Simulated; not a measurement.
# RbHgF3, a composed functional: a self-consistent calculation at fixed positions

Program: an electronic-structure code (development build), plane waves with its own PAW datasets. The cell is strained, with displaced atoms. It was generated, and needn't be a real material.

## Input

Lengths are in Å, energies in eV and positions fractional. Keys for the starting density, mixing and convergence are left out.

```yaml
crystal:
  lattice:
    - [4.581014, 0.004679, -0.000497]
    - [0.004679, 4.579904, -0.007851]
    - [-0.000497, -0.007851, 4.553911]
  atoms:
    - { symbol: Rb, position: [0.99095, 0.987803, 0.991711] }
    - { symbol: Hg, position: [0.498489, 0.478133, 0.495521] }
    - { symbol: F, position: [0.988442, 0.490348, 0.497341] }
    - { symbol: F, position: [0.516948, 0.998903, 0.508329] }
    - { symbol: F, position: [0.50041, 0.487032, 0.998022] }
kpoints:
  mp_grid: { grid: [4, 4, 4], shift: [0.0, 0.5, 0.5] }
magnetization:
  spin_polarized: false
scf:
  occupations: { method: fermi_dirac }
  lower_state_search: "off"
hamiltonian:
  pseudopotentials: { kind: paw }
  xc: { exchange: rpw86, correlation: lyp }
basis:
  ecutwfc: 420
```

## Result

- Free energy: -19634.1881 eV per cell, -3926.8376 eV per atom (its zero depends on the PAW datasets)
- Energy extrapolated to zero smearing: -19634.1878 eV per cell
- Valence electrons: 50
- k-points at the start of the run: 32
- Spin: not polarised

Electrons near each atom are the smooth valence density's integral over a sphere (radii in Å: Rb 1.40, Hg 1.40, F 0.96). The spheres may overlap, only waves up to 11 Å⁻¹ are summed, and the values aren't ionic charges.

| Atom | Electrons |
|---|---|
| Rb 1 | 7.41 |
| Hg 2 | 18.39 |
| F 3 | 6.65 |
| F 4 | 6.65 |
| F 5 | 6.65 |

Long-wave Fourier components of the smooth valence density, as the integral over the cell of the density times exp(-iG·r), in electrons:

| h k l | d, Å | Re | Im |
|---|---|---|---|
| 1 0 0 | 4.581 | -16.2 | 1.36 |
| 0 1 0 | 4.580 | -16.0 | -2.56 |
| 0 0 1 | 4.554 | -16.1 | 0.18 |
| 1 1 0 | 3.242 | 11.9 | 2.80 |
| 1 -1 0 | 3.236 | 11.9 | -1.65 |
| 0 1 -1 | 3.235 | 11.9 | 1.05 |
| 1 0 -1 | 3.230 | 12.0 | -0.76 |
| 1 0 1 | 3.229 | 11.9 | -0.48 |
| 0 1 1 | 3.224 | 11.7 | 2.91 |
| 1 1 -1 | 2.644 | 7.61 | -0.35 |
| 1 -1 1 | 2.640 | 7.55 | 0.14 |
| 1 1 1 | 2.638 | 7.56 | -0.85 |
| 1 -1 -1 | 2.635 | 7.67 | 0.64 |
| 2 0 0 | 2.291 | 25.6 | 0.17 |

This state isn't known to be the ground state.
